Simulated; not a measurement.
# NaO2Rh, revPBE0: a self-consistent calculation at fixed positions

Program: an electronic-structure code (development build), plane waves with its own PAW datasets. The cell is strained, with displaced atoms. It was generated, and needn't be a real material.

## Input

Lengths are in Å, energies in eV and positions fractional. Keys for the starting density, mixing and convergence are left out.

```yaml
crystal:
  lattice:
    - [3.060088, -0.019586, -0.019412]
    - [-1.547006, 2.661839, -0.012058]
    - [-0.021134, -1.810026, 5.279529]
  atoms:
    - { symbol: Na, position: [0.973468, 0.996608, 0.994872] }
    - { symbol: O, position: [0.235046, 0.44116, 0.715486] }
    - { symbol: O, position: [0.761272, 0.524314, 0.308177] }
    - { symbol: Rh, position: [0.506952, 0.991251, 0.496227], spin: 1.0 }
kpoints:
  mp_grid: { grid: [4, 4, 2], shift: [0, 0, 0] }
magnetization:
  spin_polarized: true
scf:
  occupations: { method: fermi_dirac }
hamiltonian:
  pseudopotentials: { kind: paw }
  xc: revpbe0
basis:
  ecutwfc: 420
```

## Result

The hybrid ran on the mesh above. Its free energy and density were then corrected to a 7×7×4 mesh, by adding the change that a revPBE run showed between the two meshes.

- Free energy: -9032.6918 eV per cell, -2258.1730 eV per atom (its zero depends on the PAW datasets)
- Valence electrons: 38
- k-points at the start of the run: 20
- Spin: collinear, with every site's spin moment under 0.01 μB

Electrons near each atom are the smooth valence density's integral over a sphere (radii in Å: Na 1.40, O 0.95, Rh 1.40). The spheres may overlap, only waves up to 11 Å⁻¹ are summed, and the values aren't ionic charges.

| Atom | Electrons |
|---|---|
| Na 1 | 8.53 |
| O 2 | 5.72 |
| O 3 | 5.76 |
| Rh 4 | 16.62 |

Long-wave Fourier components of the smooth valence density, as the integral over the cell of the density times exp(-iG·r), in electrons:

| h k l | d, Å | Re | Im |
|---|---|---|---|
| 0 0 1 | 5.264 | -9.54 | 0.18 |
| 0 0 2 | 2.632 | 8.85 | 1.88 |
| 1 -1 0 | 2.629 | -1.72 | 1.72 |
| 0 1 -1 | 2.622 | -2.88 | -0.33 |
| 1 0 0 | 2.592 | -2.47 | 1.44 |
| 1 -1 1 | 2.523 | 7.38 | 1.77 |
| 1 0 -1 | 2.514 | 7.42 | -0.45 |
| 0 1 0 | 2.501 | 7.57 | -0.20 |
| 0 1 -2 | 2.218 | 19.8 | 1.46 |
| 1 -1 -1 | 2.212 | 19.5 | -0.44 |
| 1 0 1 | 2.173 | 19.3 | 0.58 |
| 1 0 -2 | 2.043 | 1.36 | 1.66 |
| 1 -1 2 | 2.034 | 0.68 | 0.90 |
| 0 1 1 | 2.015 | 1.72 | -0.14 |

This state isn't known to be the ground state.
